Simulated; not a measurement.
# Pt, PBE: a self-consistent calculation at fixed positions

Program: an electronic-structure code (development build), plane waves with its own PAW datasets. The system is an isolated atom, molecule or cluster in a periodic box.

## Input

Lengths are in Å, energies in eV and positions fractional. Keys for the starting density, mixing and convergence are left out.

```yaml
crystal:
  lattice:
    - [9.541191, 0.0, 0.0]
    - [0.0, 9.497523, 0.0]
    - [0.0, 0.0, 9.195028]
  atoms:
    - { symbol: Pt, position: [0.5, 0.5, 0.5], spin: 2.0 }
kpoints:
  mp_grid: { grid: [1, 1, 1], shift: [0.0, 0.0, 0.0] }
magnetization:
  spin_polarized: true
scf:
  occupations: { method: fermi_dirac }
hamiltonian:
  pseudopotentials: { kind: paw }
  xc: pbe
basis:
  ecutwfc: 420
```

## Result

- Free energy: -12517.6394 eV per cell, -12517.6394 eV per atom (its zero depends on the PAW datasets)
- Energy extrapolated to zero smearing: -12517.5087 eV per cell
- Valence electrons: 18
- k-points at the start of the run: 1
- Spin: collinear
- Total spin moment of the cell: about 2.0 μB

Electrons near each atom are the smooth valence density's integral over a sphere (radii in Å: Pt 1.40). The spheres may overlap, only waves up to 11 Å⁻¹ are summed, and the values aren't ionic charges. The spin moments are the program's own, from other spheres that don't overlap.

| Atom | Electrons | Spin moment, μB |
|---|---|---|
| Pt 1 | 16.45 | 1.99 |

Long-wave Fourier components of the smooth valence density, as its integral over the cell times exp(-iG·r), in electrons:

| h k l | d, Å | Re | Im |
|---|---|---|---|
| 1 0 0 | 9.541 | -17.0 | 0.00 |
| 0 1 0 | 9.498 | -17.0 | 0.00 |
| 0 0 1 | 9.195 | -16.9 | 0.00 |
| 1 1 0 | 6.731 | 16.1 | 0.00 |
| 1 -1 0 | 6.731 | 16.1 | 0.00 |
| 1 0 1 | 6.621 | 16.0 | 0.00 |
| 1 0 -1 | 6.621 | 16.0 | 0.00 |
| 0 1 1 | 6.606 | 16.0 | 0.00 |
| 0 1 -1 | 6.606 | 16.0 | 0.00 |
| 1 1 1 | 5.431 | -15.2 | 0.00 |
| 1 1 -1 | 5.431 | -15.2 | 0.00 |
| 1 -1 1 | 5.431 | -15.2 | 0.00 |
| 1 -1 -1 | 5.431 | -15.2 | 0.00 |
| 2 0 0 | 4.771 | 14.5 | 0.00 |

This state isn't known to be the ground state.
